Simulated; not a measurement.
# F3RbSr, PBE: a self-consistent calculation at fixed positions

Program: an electronic-structure code (development build), plane waves with its own PAW datasets. The cell is a known structure type with other elements put in, then strained and with its atoms displaced. It was generated, and needn't be a real material.

## Input

Lengths are in Å, energies in eV and positions fractional. Keys for the starting density, mixing and convergence are left out.

```yaml
crystal:
  lattice:
    - [4.513834, -0.06199, -0.055262]
    - [-0.06199, 4.544867, -0.096605]
    - [-0.055262, -0.096605, 4.342561]
  atoms:
    - { symbol: F, position: [0.019784, 0.489706, 0.487136] }
    - { symbol: F, position: [0.490622, 0.946543, 0.4552] }
    - { symbol: F, position: [0.517196, 0.541568, 0.084908] }
    - { symbol: Rb, position: [0.044673, 0.99991, 0.99992] }
    - { symbol: Sr, position: [0.52306, 0.522127, 0.554829] }
kpoints:
  mp_grid: { grid: [4, 4, 4], shift: [0.5, 0.0, 0.5] }
magnetization:
  spin_polarized: false
scf:
  occupations: { method: fermi_dirac }
  lower_state_search: "off"
hamiltonian:
  pseudopotentials: { kind: paw }
  xc: pbe
basis:
  ecutwfc: 420
```

## Result

- Free energy: -9243.4563 eV per cell, -1848.6913 eV per atom (its zero depends on the PAW datasets)
- Energy extrapolated to zero smearing: -9243.4563 eV per cell
- Valence electrons: 40
- k-points at the start of the run: 32
- Spin: not polarised

Electrons near each atom are the smooth valence density's integral over a sphere (radii in Å: F 0.96, Rb 1.40, Sr 1.40). The spheres may overlap, only waves up to 11 Å⁻¹ are summed, and the values aren't ionic charges.

| Atom | Electrons |
|---|---|
| F 1 | 6.74 |
| F 2 | 6.77 |
| F 3 | 6.79 |
| Rb 4 | 7.45 |
| Sr 5 | 8.61 |

Long-wave Fourier components of the smooth valence density, as its integral over the cell times exp(-iG·r), in electrons:

| h k l | d, Å | Re | Im |
|---|---|---|---|
| 0 1 0 | 4.540 | -7.27 | 4.31 |
| 1 0 0 | 4.511 | -7.33 | -1.20 |
| 0 0 1 | 4.338 | -7.32 | -3.32 |
| 1 -1 0 | 3.246 | 4.06 | 2.22 |
| 0 1 -1 | 3.208 | 3.97 | -0.85 |
| 1 0 -1 | 3.168 | 3.98 | -2.67 |
| 1 1 0 | 3.156 | 3.47 | -6.55 |
| 1 0 1 | 3.087 | 3.63 | 1.99 |
| 0 1 1 | 3.070 | 5.63 | -0.68 |
| 1 -1 1 | 2.615 | 14.6 | -1.94 |
| 1 1 -1 | 2.613 | 14.5 | -0.55 |
| 1 -1 -1 | 2.583 | 12.7 | -3.05 |
| 1 1 1 | 2.495 | 11.9 | 0.65 |
| 0 2 0 | 2.270 | 17.7 | 0.34 |

This state isn't known to be the ground state.
